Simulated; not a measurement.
# Ge2Th2O8, a composed functional: a self-consistent calculation at fixed positions

Program: an electronic-structure code (development build), plane waves with its own PAW datasets. The cell is strained, with displaced atoms. It was generated, and needn't be a real material.

## Input

Lengths are in Å, energies in eV and positions fractional. Keys for the starting density, mixing and convergence are left out.

```yaml
crystal:
  lattice:
    - [-3.576781, 3.635296, 3.238266]
    - [3.685182, -3.60133, 3.320567]
    - [3.579873, 3.604422, -3.200711]
  atoms:
    - { symbol: Ge, position: [0.498882, 0.509612, 0.009825] }
    - { symbol: Ge, position: [0.251185, 0.737583, 0.487316] }
    - { symbol: Th, position: [0.003838, 0.001172, 0.999523] }
    - { symbol: Th, position: [0.757067, 0.247673, 0.51635] }
    - { symbol: O, position: [0.534567, 0.318351, 0.192872] }
    - { symbol: O, position: [0.068301, 0.385459, 0.330531] }
    - { symbol: O, position: [0.149473, 0.335997, 0.822003] }
    - { symbol: O, position: [0.06699, 0.751839, 0.666265] }
    - { symbol: O, position: [0.234402, 0.922246, 0.325208] }
    - { symbol: O, position: [0.669487, 0.496421, 0.814846] }
    - { symbol: O, position: [0.590974, 0.917027, 0.663695] }
    - { symbol: O, position: [0.679895, 0.869042, 0.175787] }
kpoints:
  mp_grid: { grid: [4, 4, 4], shift: [0.0, 0.0, 0.0] }
magnetization:
  spin_polarized: false
scf:
  occupations: { method: fermi_dirac }
  lower_state_search: "off"
hamiltonian:
  pseudopotentials: { kind: paw }
  xc: { exchange: r2scan, correlation: pbesol }
basis:
  ecutwfc: 500
```

## Result

- Free energy: -39712.0122 eV per cell, -3309.3343 eV per atom (its zero depends on the PAW datasets)
- Energy extrapolated to zero smearing: -39712.0122 eV per cell
- Valence electrons: 100
- k-points at the start of the run: 36
- Spin: not polarised

Electrons near each atom are the smooth valence density's integral over a sphere (radii in Å: Ge 1.40, Th 1.40, O 0.95). The spheres may overlap, only waves up to 11 Å⁻¹ are summed, and the values aren't ionic charges.

| Atom | Electrons |
|---|---|
| Ge 1 | 14.70 |
| Ge 2 | 15.48 |
| Th 3 | 8.41 |
| Th 4 | 8.54 |
| O 5 | 5.76 |
| O 6 | 5.85 |
| O 7 | 5.87 |
| O 8 | 5.83 |
| O 9 | 5.87 |
| O 10 | 5.83 |
| O 11 | 5.92 |
| O 12 | 5.82 |

Long-wave Fourier components of the smooth valence density, as its integral over the cell times exp(-iG·r), in electrons:

| h k l | d, Å | Re | Im |
|---|---|---|---|
| 0 0 1 | 5.129 | -1.84 | -1.15 |
| 1 -1 0 | 5.125 | -1.21 | 1.67 |
| 0 1 0 | 4.948 | -6.28 | 6.21 |
| 1 0 0 | 4.885 | -5.20 | -4.97 |
| 0 1 -1 | 4.835 | -5.62 | -4.66 |
| 1 0 -1 | 4.788 | -5.91 | 5.98 |
| 1 -1 -1 | 3.631 | 38.4 | -0.73 |
| 1 -1 1 | 3.620 | 37.6 | 0.65 |
| 1 1 -1 | 3.278 | -0.03 | 1.40 |
| 0 1 1 | 2.950 | -12.0 | -13.5 |
| 1 -2 0 | 2.937 | -11.8 | 11.1 |
| 1 0 1 | 2.933 | -13.2 | 13.4 |
| 1 -2 1 | 2.910 | -12.0 | -15.2 |
| 2 -1 0 | 2.897 | -10.8 | 12.1 |

This state isn't known to be the ground state.
